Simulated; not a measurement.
# F12RuSn2Cd, r2SCAN: a self-consistent calculation at fixed positions

Program: an electronic-structure code (development build), plane waves with its own PAW datasets. The cell is a stack of two films. It was generated, and needn't be a real material.

## Input

Lengths are in Å, energies in eV and positions fractional. Keys for the starting density, mixing and convergence are left out.

```yaml
crystal:
  lattice:
    - [5.440829, 0.016662, -0.036447]
    - [-2.705985, 4.655112, -0.005283]
    - [-0.070906, -0.052807, 10.888928]
  atoms:
    - { symbol: F, position: [0.693633, 0.628847, 0.276864] }
    - { symbol: F, position: [0.257941, 0.853285, 0.291747] }
    - { symbol: F, position: [0.070733, 0.185912, 0.281706] }
    - { symbol: F, position: [0.975859, 0.484048, 0.045868] }
    - { symbol: F, position: [0.392954, 0.278695, 0.073121] }
    - { symbol: F, position: [0.563575, 0.888392, 0.044524] }
    - { symbol: Ru, position: [0.69697, 0.255923, 0.37069] }
    - { symbol: Sn, position: [0.387213, 0.592157, 0.142591] }
    - { symbol: F, position: [0.75176, 0.694108, 0.907752] }
    - { symbol: F, position: [0.273828, 0.851465, 0.916101] }
    - { symbol: F, position: [0.121624, 0.261108, 0.90738] }
    - { symbol: F, position: [0.016018, 0.530153, 0.680756] }
    - { symbol: F, position: [0.41229, 0.319397, 0.673993] }
    - { symbol: F, position: [0.634828, 0.928043, 0.709116] }
    - { symbol: Cd, position: [0.987446, 0.858556, 0.56975] }
    - { symbol: Sn, position: [0.364017, 0.540135, 0.796418] }
kpoints:
  mp_grid: { grid: [4, 4, 2], shift: [0.5, 0.5, 0.0] }
magnetization:
  spin_polarized: false
scf:
  occupations: { method: fermi_dirac }
  lower_state_search: "off"
hamiltonian:
  pseudopotentials: { kind: paw }
  xc: r2scan
basis:
  ecutwfc: 500
```

## Result

- Free energy: -35940.2395 eV per cell, -2246.2650 eV per atom (its zero depends on the PAW datasets)
- Energy extrapolated to zero smearing: -35940.0339 eV per cell
- Valence electrons: 148
- k-points at the start of the run: 16
- Spin: not polarised

Electrons near each atom are the smooth valence density's integral over a sphere (radii in Å: F 0.96, Ru 1.40, Sn 1.40, Cd 1.40). The spheres may overlap, only waves up to 11 Å⁻¹ are summed, and the values aren't ionic charges.

| Atom | Electrons |
|---|---|
| F 1 | 6.66 |
| F 2 | 6.59 |
| F 3 | 6.58 |
| F 4 | 6.55 |
| F 5 | 6.74 |
| F 6 | 6.79 |
| Ru 7 | 14.27 |
| Sn 8 | 12.69 |
| F 9 | 6.60 |
| F 10 | 6.52 |
| F 11 | 6.72 |
| F 12 | 6.67 |
| F 13 | 6.75 |
| F 14 | 6.66 |
| Cd 15 | 18.30 |
| Sn 16 | 12.46 |

Long-wave Fourier components of the smooth valence density, as its integral over the cell times exp(-iG·r), in electrons:

| h k l | d, Å | Re | Im |
|---|---|---|---|
| 0 0 1 | 10.888 | 9.30 | 2.42 |
| 0 0 2 | 5.444 | -9.68 | -4.81 |
| 1 0 0 | 4.712 | -3.27 | -8.63 |
| 1 -1 0 | 4.687 | 9.81 | 3.79 |
| 0 1 0 | 4.663 | -11.6 | 12.4 |
| 1 0 -1 | 4.350 | -26.2 | -24.5 |
| 1 -1 -1 | 4.315 | 3.79 | 13.7 |
| 0 1 -1 | 4.302 | -5.17 | 4.48 |
| 1 0 1 | 4.299 | -12.0 | -10.4 |
| 1 -1 1 | 4.295 | -3.81 | 33.8 |
| 0 1 1 | 4.271 | -27.7 | 2.32 |
| 0 0 3 | 3.629 | 22.5 | 8.02 |
| 1 0 -2 | 3.592 | 22.6 | 8.07 |
| 1 -1 -2 | 3.563 | -2.88 | -4.51 |

This state isn't known to be the ground state.
